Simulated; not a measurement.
# C4N2H4, revPBE: a self-consistent calculation at fixed positions

Program: an electronic-structure code (development build), plane waves with its own PAW datasets. The system is an isolated atom, molecule or cluster in a periodic box.

## Input

Lengths are in Å, energies in eV and positions fractional. Keys for the starting density, mixing and convergence are left out.

```yaml
crystal:
  lattice:
    - [13.117733, 0.0, 0.0]
    - [0.0, 12.493189, 0.0]
    - [0.0, 0.0, 12.597109]
  atoms:
    - { symbol: C, position: [0.416602446, 0.47910867, 0.580784526] }
    - { symbol: "N", position: [0.434577356, 0.397010262, 0.507976005] }
    - { symbol: C, position: [0.517124197, 0.411355243, 0.433256773] }
    - { symbol: C, position: [0.585295119, 0.507486858, 0.448980978] }
    - { symbol: C, position: [0.568029396, 0.571867192, 0.523916511] }
    - { symbol: "N", position: [0.483196215, 0.555695354, 0.596473071] }
    - { symbol: H, position: [0.352200501, 0.467134837, 0.633243445] }
    - { symbol: H, position: [0.527556911, 0.369807288, 0.366756555] }
    - { symbol: H, position: [0.647799499, 0.523005473, 0.396890288] }
    - { symbol: H, position: [0.620504936, 0.630192712, 0.548003578] }
kpoints:
  mp_grid: { grid: [1, 1, 1], shift: [0.0, 0.0, 0.0] }
magnetization:
  spin_polarized: false
scf:
  occupations: { method: gaussian, width: 0.0526 }
  lower_state_search: "off"
hamiltonian:
  pseudopotentials: { kind: paw }
  xc: revpbe
basis:
  ecutwfc: 420
```

## Result

- Free energy: -1839.7877 eV per cell, -183.9788 eV per atom (its zero depends on the PAW datasets)
- Energy extrapolated to zero smearing: -1839.7877 eV per cell
- Valence electrons: 30
- k-points at the start of the run: 1
- Spin: not polarised

Electrons near each atom are the smooth valence density's integral over a sphere (radii in Å: C 1.06, N 1.02, H 0.66). The spheres may overlap, only waves up to 11 Å⁻¹ are summed, and the values aren't ionic charges.

| Atom | Electrons |
|---|---|
| C 1 | 4.91 |
| N 2 | 5.19 |
| C 3 | 4.46 |
| C 4 | 4.82 |
| C 5 | 4.88 |
| N 6 | 5.34 |
| H 7 | 0.88 |
| H 8 | 1.00 |
| H 9 | 0.90 |
| H 10 | 0.93 |

Long-wave Fourier components of the smooth valence density, as its integral over the cell times exp(-iG·r), in electrons:

| h k l | d, Å | Re | Im |
|---|---|---|---|
| 1 0 0 | 13.118 | -26.3 | 0.28 |
| 0 0 1 | 12.597 | -26.3 | 2.52 |
| 0 1 0 | 12.493 | -26.1 | -2.02 |
| 1 0 1 | 9.086 | 25.8 | -2.67 |
| 1 0 -1 | 9.086 | 20.4 | 1.76 |
| 1 1 0 | 9.047 | 20.4 | 1.61 |
| 1 -1 0 | 9.047 | 25.2 | -2.25 |
| 0 1 1 | 8.870 | 20.8 | -0.58 |
| 0 1 -1 | 8.870 | 24.9 | 4.36 |
| 1 1 1 | 7.348 | -18.2 | 0.45 |
| 1 1 -1 | 7.348 | -17.2 | -3.08 |
| 1 -1 1 | 7.348 | -27.0 | 4.98 |
| 1 -1 -1 | 7.348 | -17.7 | -0.33 |
| 2 0 0 | 6.559 | 17.3 | -0.19 |

This state isn't known to be the ground state.
